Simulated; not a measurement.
# BaY2NiO5, a composed functional: a self-consistent calculation at fixed positions

Program: an electronic-structure code (development build), plane waves with its own PAW datasets. The cell matches entry 1546944 of the Crystallography Open Database, at 1.020 times its volume per atom.

## Input

Lengths are in Å, energies in eV and positions fractional. Keys for the starting density, mixing and convergence are left out.

```yaml
crystal:
  lattice:
    - [-1.89282102, 2.89937301, 5.6985941]
    - [1.89282102, -2.89937301, 5.6985941]
    - [1.89282102, 2.89937301, -5.6985941]
  atoms:
    - { symbol: Ba, position: [0.5, 0.0, 0.5] }
    - { symbol: "Y", position: [0.2027, 0.2027, 0.0] }
    - { symbol: "Y", position: [0.7973, 0.7973, 0.0] }
    - { symbol: Ni, position: [0.0, 0.5, 0.5] }
    - { symbol: O, position: [0.3895, 0.6487, 0.7408] }
    - { symbol: O, position: [0.9079, 0.6487, 0.2592] }
    - { symbol: O, position: [0.6105, 0.3513, 0.2592] }
    - { symbol: O, position: [0.0921, 0.3513, 0.7408] }
    - { symbol: O, position: [0.0, 0.0, 0.0] }
kpoints:
  mp_grid: { grid: [4, 5, 6], shift: [0.0, 0.0, 0.5] }
magnetization:
  spin_polarized: false
scf:
  occupations: { method: fermi_dirac }
  lower_state_search: "off"
hamiltonian:
  pseudopotentials: { kind: paw }
  xc: { exchange: slater, correlation: pbe }
basis:
  ecutwfc: 420
```

## Result

- Free energy: -21611.2882 eV per cell, -2401.2542 eV per atom (its zero depends on the PAW datasets)
- Energy extrapolated to zero smearing: -21611.2097 eV per cell
- Valence electrons: 80
- k-points at the start of the run: 60
- Spin: not polarised

Electrons near each atom are the smooth valence density's integral over a sphere (radii in Å: Ba 1.40, Y 1.40, Ni 1.38, O 0.95). The spheres may overlap, only waves up to 11 Å⁻¹ are summed, and the values aren't ionic charges.

| Atom | Electrons |
|---|---|
| Ba 1 | 7.32 |
| Y 2 | 9.03 |
| Y 3 | 9.03 |
| Ni 4 | 18.05 |
| O 5 | 5.57 |
| O 6 | 5.56 |
| O 7 | 5.57 |
| O 8 | 5.56 |
| O 9 | 5.68 |

Long-wave Fourier components of the smooth valence density, as its integral over the cell times exp(-iG·r), in electrons:

| h k l | d, Å | Re | Im |
|---|---|---|---|
| 1 1 -1 | 5.699 | 8.36 | 0.00 |
| 0 1 -1 | 5.168 | 20.5 | 0.00 |
| 1 0 0 | 5.168 | 20.5 | 0.00 |
| 0 1 0 | 3.593 | -13.2 | 0.00 |
| 1 0 -1 | 3.593 | -13.2 | 0.00 |
| 1 2 -2 | 3.178 | 4.93 | 0.00 |
| 2 1 -1 | 3.178 | 4.93 | 0.00 |
| 0 0 1 | 3.170 | -2.75 | 0.00 |
| 1 -1 0 | 3.170 | -2.75 | 0.00 |
| 1 -1 1 | 2.899 | 13.4 | 0.00 |
| 2 2 -2 | 2.849 | 9.96 | 0.00 |
| 0 2 -1 | 2.770 | -19.4 | 0.00 |
| 1 1 0 | 2.770 | -19.3 | 0.00 |
| 1 1 -2 | 2.770 | -19.4 | 0.00 |

This state isn't known to be the ground state.
